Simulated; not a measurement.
# I6Cs2Sn, a composed functional: a self-consistent calculation at fixed positions

Program: an electronic-structure code (development build), plane waves with its own PAW datasets. The cell is strained, with displaced atoms. It was generated, and needn't be a real material.

## Input

Lengths are in Å, energies in eV and positions fractional. Keys for the starting density, mixing and convergence are left out.

```yaml
crystal:
  lattice:
    - [-0.02358, 5.584195, 5.534188]
    - [5.612113, -0.04487, 5.555478]
    - [5.617787, 5.61116, -0.050545]
  atoms:
    - { symbol: I, position: [0.798596, 0.269081, 0.237851] }
    - { symbol: I, position: [0.266169, 0.731108, 0.23946] }
    - { symbol: I, position: [0.298301, 0.762807, 0.711634] }
    - { symbol: I, position: [0.737353, 0.235178, 0.742182] }
    - { symbol: I, position: [0.283609, 0.228427, 0.713592] }
    - { symbol: I, position: [0.722805, 0.776043, 0.272287] }
    - { symbol: Cs, position: [0.272695, 0.236629, 0.245688] }
    - { symbol: Cs, position: [0.774943, 0.759794, 0.714712] }
    - { symbol: Sn, position: [0.006878, 0.038692, 0.968313] }
kpoints:
  mp_grid: { grid: [3, 3, 3], shift: [0.0, 0.0, 0.5] }
magnetization:
  spin_polarized: false
scf:
  occupations: { method: fermi_dirac }
  lower_state_search: "off"
hamiltonian:
  pseudopotentials: { kind: paw }
  xc: { exchange: { rpbe: 0.19, rpw86: 0.81 }, correlation: lyp }
basis:
  ecutwfc: 420
```

## Result

- Free energy: -62812.4160 eV per cell, -6979.1573 eV per atom (its zero depends on the PAW datasets)
- Energy extrapolated to zero smearing: -62812.3864 eV per cell
- Valence electrons: 134
- k-points at the start of the run: 14
- Spin: not polarised

Electrons near each atom are the smooth valence density's integral over a sphere (radii in Å: I 1.40, Cs 1.40, Sn 1.40). The spheres may overlap, only waves up to 11 Å⁻¹ are summed, and the values aren't ionic charges.

| Atom | Electrons |
|---|---|
| I 1 | 15.13 |
| I 2 | 15.12 |
| I 3 | 15.12 |
| I 4 | 15.13 |
| I 5 | 15.18 |
| I 6 | 15.11 |
| Cs 7 | 6.68 |
| Cs 8 | 6.67 |
| Sn 9 | 12.20 |

Long-wave Fourier components of the smooth valence density, as its integral over the cell times exp(-iG·r), in electrons:

| h k l | d, Å | Re | Im |
|---|---|---|---|
| 0 0 1 | 6.505 | 2.84 | 1.51 |
| 0 1 0 | 6.496 | 16.2 | -2.76 |
| 1 0 0 | 6.463 | 3.75 | -0.46 |
| 1 1 1 | 6.427 | 11.4 | -0.53 |
| 0 1 1 | 5.627 | 26.0 | 1.60 |
| 1 0 1 | 5.620 | 27.3 | -2.69 |
| 1 1 0 | 5.570 | 24.9 | -9.12 |
| 1 -1 0 | 3.983 | -6.78 | 8.30 |
| 0 1 -1 | 3.982 | -7.75 | -11.3 |
| 1 1 2 | 3.970 | -6.33 | 0.32 |
| 1 0 -1 | 3.969 | -2.35 | 6.02 |
| 1 2 1 | 3.948 | -4.48 | 11.5 |
| 2 1 1 | 3.931 | -9.26 | -18.7 |
| 1 -1 1 | 3.400 | 14.0 | 3.48 |

This state isn't known to be the ground state.
